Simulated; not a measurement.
# N8Zn4Ge4, r2SCAN: a self-consistent calculation at fixed positions

Program: an electronic-structure code (development build), plane waves with its own PAW datasets. The cell matches entry 1528213 of the Crystallography Open Database, at 1.033 times its volume per atom.

## Input

Lengths are in Å, energies in eV and positions fractional. Keys for the starting density, mixing and convergence are left out.

```yaml
crystal:
  lattice:
    - [5.51408971, 0.0, 0.0]
    - [0.0, 6.51196403, 0.0]
    - [0.0, 0.0, 5.25122515]
  atoms:
    - { symbol: "N", position: [0.07, 0.115, 0.365] }
    - { symbol: "N", position: [0.93, 0.885, 0.865] }
    - { symbol: "N", position: [0.43, 0.615, 0.865] }
    - { symbol: "N", position: [0.57, 0.385, 0.365] }
    - { symbol: Zn, position: [0.083, 0.62, 0.0] }
    - { symbol: Zn, position: [0.917, 0.38, 0.5] }
    - { symbol: Zn, position: [0.417, 0.12, 0.5] }
    - { symbol: Zn, position: [0.583, 0.88, 0.0] }
    - { symbol: Ge, position: [0.083, 0.125, 0.0] }
    - { symbol: Ge, position: [0.917, 0.875, 0.5] }
    - { symbol: Ge, position: [0.417, 0.625, 0.5] }
    - { symbol: Ge, position: [0.583, 0.375, 0.0] }
    - { symbol: "N", position: [0.095, 0.64, 0.385] }
    - { symbol: "N", position: [0.905, 0.36, 0.885] }
    - { symbol: "N", position: [0.405, 0.14, 0.885] }
    - { symbol: "N", position: [0.595, 0.86, 0.385] }
kpoints:
  mp_grid: { grid: [3, 3, 4], shift: [0.5, 0.5, 0.0] }
magnetization:
  spin_polarized: false
scf:
  occupations: { method: fermi_dirac }
  lower_state_search: "off"
hamiltonian:
  pseudopotentials: { kind: paw }
  xc: r2scan
basis:
  ecutwfc: 500
```

## Result

- Free energy: -33597.8171 eV per cell, -2099.8636 eV per atom (its zero depends on the PAW datasets)
- Energy extrapolated to zero smearing: -33597.8171 eV per cell
- Valence electrons: 144
- k-points at the start of the run: 12
- Spin: not polarised

Electrons near each atom are the smooth valence density's integral over a sphere (radii in Å: N 1.02, Zn 1.40, Ge 1.40). The spheres may overlap, only waves up to 11 Å⁻¹ are summed, and the values aren't ionic charges.

| Atom | Electrons |
|---|---|
| N 1 | 4.99 |
| N 2 | 4.99 |
| N 3 | 4.99 |
| N 4 | 4.99 |
| Zn 5 | 11.80 |
| Zn 6 | 11.80 |
| Zn 7 | 11.80 |
| Zn 8 | 11.80 |
| Ge 9 | 13.94 |
| Ge 10 | 13.94 |
| Ge 11 | 13.94 |
| Ge 12 | 13.94 |
| N 13 | 5.02 |
| N 14 | 5.02 |
| N 15 | 5.02 |
| N 16 | 5.02 |

Long-wave Fourier components of the smooth valence density, as its integral over the cell times exp(-iG·r), in electrons:

| h k l | d, Å | Re | Im |
|---|---|---|---|
| 1 1 0 | 4.208 | 5.12 | 0.00 |
| 1 -1 0 | 4.208 | 5.12 | 0.00 |
| 0 1 1 | 4.088 | 0.22 | -6.95 |
| 0 1 -1 | 4.088 | -0.22 | -6.95 |
| 1 1 1 | 3.284 | -0.10 | -2.10 |
| 1 1 -1 | 3.284 | 0.10 | -2.10 |
| 1 -1 1 | 3.284 | -0.10 | -2.10 |
| 1 -1 -1 | 3.284 | 0.10 | -2.10 |
| 0 2 0 | 3.256 | 1.30 | 0.00 |
| 1 2 0 | 2.804 | -47.4 | 0.00 |
| 1 -2 0 | 2.804 | 47.4 | 0.00 |
| 2 0 0 | 2.757 | 47.7 | 0.00 |
| 0 0 2 | 2.626 | 66.6 | 24.7 |
| 2 1 0 | 2.539 | -0.36 | 0.00 |

This state isn't known to be the ground state.
